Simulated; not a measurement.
# Ho2C4, PBE: a self-consistent calculation at fixed positions

Program: an electronic-structure code (development build), plane waves with its own PAW datasets. The cell is strained, with displaced atoms. It was generated, and needn't be a real material.

## Input

Lengths are in Å, energies in eV and positions fractional. Keys for the starting density, mixing and convergence are left out.

```yaml
crystal:
  lattice:
    - [-1.716441, 5.737213, 3.157112]
    - [3.712452, 0.056763, 0.064745]
    - [1.829967, 1.782384, -2.858754]
  atoms:
    - { symbol: Ho, position: [0.999905, 0.997112, 0.006518] }
    - { symbol: Ho, position: [0.499967, 0.006405, 0.498476] }
    - { symbol: C, position: [0.199709, 0.403731, 0.407919] }
    - { symbol: C, position: [0.698123, 0.399274, 0.902651] }
    - { symbol: C, position: [0.300384, 0.601981, 0.090409] }
    - { symbol: C, position: [0.805645, 0.605039, 0.594874] }
kpoints:
  mp_grid: { grid: [3, 6, 5], shift: [0.0, 0.5, 0.5] }
magnetization:
  spin_polarized: false
scf:
  occupations: { method: fermi_dirac }
  lower_state_search: "off"
hamiltonian:
  pseudopotentials: { kind: paw }
  xc: pbe
basis:
  ecutwfc: 420
```

## Result

- Free energy: -23638.2564 eV per cell, -3939.7094 eV per atom (its zero depends on the PAW datasets)
- Energy extrapolated to zero smearing: -23637.6258 eV per cell
- Valence electrons: 58
- k-points at the start of the run: 45
- Spin: not polarised

Electrons near each atom are the smooth valence density's integral over a sphere (radii in Å: Ho 1.40, C 1.06). The spheres may overlap, only waves up to 11 Å⁻¹ are summed, and the values aren't ionic charges.

| Atom | Electrons |
|---|---|
| Ho 1 | 19.04 |
| Ho 2 | 19.03 |
| C 3 | 4.37 |
| C 4 | 4.38 |
| C 5 | 4.38 |
| C 6 | 4.39 |

Long-wave Fourier components of the smooth valence density, as the integral over the cell of the density times exp(-iG·r), in electrons:

| h k l | d, Å | Re | Im |
|---|---|---|---|
| 1 0 0 | 6.579 | 0.08 | -0.05 |
| 0 0 1 | 3.378 | -0.02 | -0.59 |
| 2 0 0 | 3.289 | 20.6 | 0.12 |
| 0 1 0 | 3.192 | 20.1 | -0.18 |
| 0 1 1 | 3.179 | 0.04 | 0.01 |
| 1 -1 0 | 3.164 | -0.07 | -0.82 |
| 1 -1 -1 | 3.095 | 20.1 | 0.73 |
| 1 0 1 | 3.056 | 19.8 | -0.42 |
| 1 0 -1 | 2.957 | 28.8 | 0.40 |
| 1 1 1 | 2.675 | 33.6 | -0.79 |
| 1 1 0 | 2.648 | -0.01 | 0.89 |
| 2 -1 0 | 2.600 | 32.7 | 0.32 |
| 2 -1 -1 | 2.532 | -0.06 | -0.12 |
| 2 0 1 | 2.406 | -0.08 | -0.66 |

This state isn't known to be the ground state. Spin polarisation was switched off, and a magnetic state may lie much lower.
